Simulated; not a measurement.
# LiBa2OsO6, r2SCAN: a self-consistent calculation at fixed positions

Program: an electronic-structure code (development build), plane waves with its own PAW datasets. The cell is strained, with displaced atoms. It was generated, and needn't be a real material.

## Input

Lengths are in Å, energies in eV and positions fractional. Keys for the starting density, mixing and convergence are left out.

```yaml
crystal:
  lattice:
    - [-0.118562, 4.146941, 4.334789]
    - [3.999928, -0.026802, 4.243029]
    - [3.983098, 4.038351, -0.009973]
  atoms:
    - { symbol: Li, position: [0.501009, 0.475102, 0.503424] }
    - { symbol: Ba, position: [0.248378, 0.238884, 0.244422] }
    - { symbol: Ba, position: [0.762475, 0.738288, 0.766873] }
    - { symbol: Os, position: [0.982301, 0.991067, 0.004029] }
    - { symbol: O, position: [0.751141, 0.253368, 0.247519] }
    - { symbol: O, position: [0.224788, 0.776029, 0.229699] }
    - { symbol: O, position: [0.228403, 0.770986, 0.757803] }
    - { symbol: O, position: [0.757233, 0.241892, 0.7604] }
    - { symbol: O, position: [0.253008, 0.232442, 0.770596] }
    - { symbol: O, position: [0.773028, 0.765687, 0.231327] }
kpoints:
  mp_grid: { grid: [4, 4, 4], shift: [0.5, 0.5, 0.5] }
magnetization:
  spin_polarized: false
scf:
  occupations: { method: fermi_dirac }
  lower_state_search: "off"
hamiltonian:
  pseudopotentials: { kind: paw }
  xc: r2scan
basis:
  ecutwfc: 500
```

## Result

- Free energy: -26948.9048 eV per cell, -2694.8905 eV per atom (its zero depends on the PAW datasets)
- Energy extrapolated to zero smearing: -26948.8125 eV per cell
- Valence electrons: 75
- k-points at the start of the run: 32
- Spin: not polarised

Electrons near each atom are the smooth valence density's integral over a sphere (radii in Å: Li 1.40, Ba 1.40, Os 1.40, O 0.95). The spheres may overlap, only waves up to 11 Å⁻¹ are summed, and the values aren't ionic charges.

| Atom | Electrons |
|---|---|
| Li 1 | 3.14 |
| Ba 2 | 7.35 |
| Ba 3 | 7.35 |
| Os 4 | 15.48 |
| O 5 | 5.62 |
| O 6 | 5.66 |
| O 7 | 5.67 |
| O 8 | 5.66 |
| O 9 | 5.60 |
| O 10 | 5.70 |

Long-wave Fourier components of the smooth valence density, as the integral over the cell of the density times exp(-iG·r), in electrons:

| h k l | d, Å | Re | Im |
|---|---|---|---|
| 1 0 0 | 4.911 | 13.0 | 1.34 |
| 0 1 0 | 4.772 | 12.7 | 0.04 |
| 0 0 1 | 4.740 | 13.4 | -0.21 |
| 1 1 1 | 4.724 | 9.92 | 1.20 |
| 1 1 0 | 4.292 | 13.0 | 2.50 |
| 1 0 1 | 4.104 | 13.4 | 0.32 |
| 0 1 1 | 4.048 | 13.2 | 0.97 |
| 2 1 1 | 2.995 | 8.33 | 3.22 |
| 1 0 -1 | 2.981 | 8.45 | 1.40 |
| 0 1 -1 | 2.939 | 8.40 | 1.87 |
| 1 -1 0 | 2.930 | 8.38 | -3.54 |
| 1 2 1 | 2.910 | 7.77 | 4.07 |
| 1 1 2 | 2.836 | 7.50 | 0.06 |
| 2 1 0 | 2.603 | 4.75 | 2.27 |

This state isn't known to be the ground state.
